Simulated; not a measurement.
# F6PdZn, PBE with spin-orbit coupling: a self-consistent calculation at fixed positions

Program: an electronic-structure code (development build), plane waves with its own PAW datasets. The cell is strained, with displaced atoms. It was generated, and needn't be a real material.

## Input

Lengths are in Å, energies in eV and positions fractional. Keys for the starting density, mixing and convergence are left out.

```yaml
crystal:
  lattice:
    - [2.470876, 4.444249, 0.011557]
    - [-2.395733, 4.400865, 0.013552]
    - [-0.026887, -2.935007, 4.64459]
  atoms:
    - { symbol: F, position: [0.234228, 0.625157, 0.767358] }
    - { symbol: F, position: [0.913873, 0.242308, 0.78938] }
    - { symbol: F, position: [0.632521, 0.89957, 0.777788] }
    - { symbol: F, position: [0.763551, 0.36145, 0.220526] }
    - { symbol: F, position: [0.084343, 0.753701, 0.218546] }
    - { symbol: F, position: [0.375895, 0.108535, 0.224094] }
    - { symbol: Pd, position: [0.008859, 0.998549, 0.004877], spin: 1, spin_axis: [-0.00489, -0.53419, 0.84535] }
    - { symbol: Zn, position: [0.504495, 0.506194, 0.494466] }
kpoints:
  mp_grid: { grid: [5, 5, 4], shift: [0.0, 0.0, 0.5] }
magnetization:
  noncollinear: true
  spin_orbit: true
scf:
  occupations: { method: gaussian, width: 0.0203 }
hamiltonian:
  pseudopotentials: { kind: paw_fr }
  xc: pbe
basis:
  ecutwfc: 420
```

## Result

- Free energy: -15140.0771 eV per cell, -1892.5096 eV per atom (its zero depends on the PAW datasets)
- Energy extrapolated to zero smearing: -15140.0771 eV per cell
- Valence electrons: 72
- k-points at the start of the run: 100
- Spin: spinor wavefunctions, with every site's spin moment under 0.01 μB

Electrons near each atom are the smooth valence density's integral over a sphere (radii in Å: F 0.96, Pd 1.40, Zn 1.40). The spheres may overlap, only waves up to 11 Å⁻¹ are summed, and the values aren't ionic charges.

| Atom | Electrons |
|---|---|
| F 1 | 6.75 |
| F 2 | 6.75 |
| F 3 | 6.70 |
| F 4 | 6.79 |
| F 5 | 6.74 |
| F 6 | 6.71 |
| Pd 7 | 18.82 |
| Zn 8 | 11.12 |

Long-wave Fourier components of the smooth valence density, as its integral over the cell times exp(-iG·r), in electrons:

| h k l | d, Å | Re | Im |
|---|---|---|---|
| 0 0 1 | 4.653 | 11.3 | -0.78 |
| 1 1 -1 | 4.209 | 5.66 | 0.49 |
| 1 0 0 | 4.107 | 7.33 | -0.21 |
| 0 1 0 | 4.054 | 5.97 | -0.09 |
| 1 1 0 | 3.745 | 24.7 | -0.08 |
| 1 0 -1 | 3.655 | 25.5 | -0.43 |
| 0 1 -1 | 3.613 | 26.4 | -0.72 |
| 1 1 -2 | 2.732 | 15.2 | -1.81 |
| 1 0 1 | 2.711 | 16.8 | -0.06 |
| 0 1 1 | 2.697 | 15.0 | -0.92 |
| 2 1 -1 | 2.541 | 3.44 | -1.37 |
| 1 2 -1 | 2.502 | 2.52 | -1.18 |
| 1 -1 0 | 2.433 | 3.69 | -0.24 |
| 1 1 1 | 2.367 | 1.72 | -0.88 |

This state isn't known to be the ground state.
